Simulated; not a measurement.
# P6Sr2CuW, a composed functional: a self-consistent calculation at fixed positions

Program: an electronic-structure code (development build), plane waves with its own PAW datasets. The cell is a known structure type with other elements put in, at an estimated volume. It was generated, and needn't be a real material.

## Input

Lengths are in Å, energies in eV and positions fractional. Keys for the starting density, mixing and convergence are left out.

```yaml
crystal:
  lattice:
    - [0.0, 6.030947, 0.0]
    - [6.030947, 0.0, 0.0]
    - [3.015474, 3.015474, -4.674766]
  atoms:
    - { symbol: P, position: [0.2261, 0.2261, 0.5478] }
    - { symbol: P, position: [0.7739, 0.7739, 0.4522] }
    - { symbol: Sr, position: [0.75, 0.25, 0.5] }
    - { symbol: Sr, position: [0.25, 0.75, 0.5] }
    - { symbol: P, position: [0.2872, 0.207, 0.0] }
    - { symbol: P, position: [0.207, 0.7128, 0.0] }
    - { symbol: P, position: [0.7128, 0.793, 0.0] }
    - { symbol: P, position: [0.793, 0.2872, 0.0] }
    - { symbol: Cu, position: [0.5, 0.5, 0.0] }
    - { symbol: W, position: [0.0, 0.0, 0.0] }
kpoints:
  mp_grid: { grid: [4, 4, 4], shift: [0.0, 0.0, 0.5] }
magnetization:
  spin_polarized: false
scf:
  occupations: { method: fermi_dirac }
  lower_state_search: "off"
hamiltonian:
  pseudopotentials: { kind: paw }
  xc:
    exchange: { pbe: { weight: 1.0, kappa: 0.516, mu: 0.1649 } }
    correlation: { pbe: { weight: 1.0, beta: 0.0772 } }
basis:
  ecutwfc: 420
```

## Result

- Free energy: -28348.3136 eV per cell, -2834.8314 eV per atom (its zero depends on the PAW datasets)
- Energy extrapolated to zero smearing: -28348.2300 eV per cell
- Valence electrons: 83
- k-points at the start of the run: 12
- Spin: not polarised

Electrons near each atom are the smooth valence density's integral over a sphere (radii in Å: P 1.39, Sr 1.40, Cu 1.40, W 1.40). The spheres may overlap, only waves up to 11 Å⁻¹ are summed, and the values aren't ionic charges.

| Atom | Electrons |
|---|---|
| P 1 | 4.91 |
| P 2 | 4.91 |
| Sr 3 | 8.20 |
| Sr 4 | 8.20 |
| P 5 | 4.96 |
| P 6 | 4.96 |
| P 7 | 4.96 |
| P 8 | 4.96 |
| Cu 9 | 19.37 |
| W 10 | 14.20 |

Long-wave Fourier components of the smooth valence density, as its integral over the cell times exp(-iG·r), in electrons:

| h k l | d, Å | Re | Im |
|---|---|---|---|
| 0 1 0 | 5.068 | -4.78 | 0.00 |
| 0 1 1 | 5.068 | -4.78 | 0.00 |
| 1 0 0 | 5.068 | -4.78 | 0.00 |
| 1 0 1 | 5.068 | -4.78 | 0.00 |
| 0 0 1 | 4.675 | 20.3 | 0.00 |
| 1 1 1 | 4.264 | 18.8 | 0.00 |
| 1 -1 0 | 4.264 | 18.8 | 0.00 |
| 1 1 0 | 3.151 | 28.2 | 0.00 |
| 1 1 2 | 3.151 | 28.2 | 0.00 |
| 1 -1 1 | 3.151 | 28.2 | 0.00 |
| 1 -1 -1 | 3.151 | 28.2 | 0.00 |
| 0 2 1 | 3.015 | 28.6 | 0.00 |
| 2 0 1 | 3.015 | 28.6 | 0.00 |
| 0 1 2 | 2.769 | -8.38 | 0.00 |

This state isn't known to be the ground state.
